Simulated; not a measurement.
# RhAgMn2N, a composed functional: a self-consistent calculation at fixed positions

Program: an electronic-structure code (development build), plane waves with its own PAW datasets. The cell is a crystal's, with a point defect. It was generated, and needn't be a real material.

## Input

Lengths are in Å, energies in eV and positions fractional. Keys for the starting density, mixing and convergence are left out.

```yaml
crystal:
  lattice:
    - [3.958028, -0.003216, 0.00952]
    - [-0.003216, 3.956101, -0.005466]
    - [0.00952, -0.005466, 3.937973]
  atoms:
    - { symbol: Rh, position: [0.963662, 0.056867, 0.984653] }
    - { symbol: Ag, position: [0.012513, 0.529106, 0.476848] }
    - { symbol: Mn, position: [0.508067, 0.033272, 0.495937] }
    - { symbol: Mn, position: [0.512423, 0.466709, 0.985657] }
    - { symbol: "N", position: [0.468132, 0.438459, 0.477426] }
kpoints:
  mp_grid: { grid: [3, 3, 3], shift: [0, 0, 0] }
magnetization:
  spin_polarized: false
scf:
  occupations: { method: fermi_dirac }
hamiltonian:
  pseudopotentials: { kind: paw }
  xc: { exchange: pbe, correlation: pbe, exx: { coeff: 0.053 } }
basis:
  ecutwfc: 420
```

## Result

The hybrid ran on the mesh above. Its free energy and density were then corrected to a 5×5×5 mesh, by adding the change that a PBE run showed between the two meshes.

- Free energy: -22171.1471 eV per cell, -4434.2294 eV per atom (its zero depends on the PAW datasets)
- Valence electrons: 71
- k-points at the start of the run: 14
- Spin: not polarised

Electrons near each atom are the smooth valence density's integral over a sphere (radii in Å: Rh 1.40, Ag 1.40, Mn 1.40, N 1.02). The spheres may overlap, only waves up to 11 Å⁻¹ are summed, and the values aren't ionic charges.

| Atom | Electrons |
|---|---|
| Rh 1 | 16.26 |
| Ag 2 | 18.72 |
| Mn 3 | 15.49 |
| Mn 4 | 14.99 |
| N 5 | 5.42 |

Long-wave Fourier components of the smooth valence density, as its integral over the cell times exp(-iG·r), in electrons:

| h k l | d, Å | Re | Im |
|---|---|---|---|
| 1 0 0 | 3.958 | -0.39 | 2.56 |
| 0 1 0 | 3.956 | -6.03 | -8.32 |
| 0 0 1 | 3.938 | -5.65 | -0.67 |
| 1 -1 0 | 2.800 | -0.75 | -0.72 |
| 1 0 1 | 2.798 | 0.53 | 3.12 |
| 1 1 0 | 2.796 | 1.29 | 7.49 |
| 0 1 -1 | 2.795 | 3.82 | -6.33 |
| 0 1 1 | 2.787 | 5.04 | -2.53 |
| 1 0 -1 | 2.785 | 1.51 | 5.08 |
| 1 -1 1 | 2.288 | 29.9 | 7.56 |
| 1 1 1 | 2.281 | 32.3 | -3.27 |
| 1 1 -1 | 2.278 | 31.0 | -8.85 |
| 1 -1 -1 | 2.276 | 30.6 | 2.24 |
| 2 0 0 | 1.979 | 30.7 | 0.52 |

This state isn't known to be the ground state.
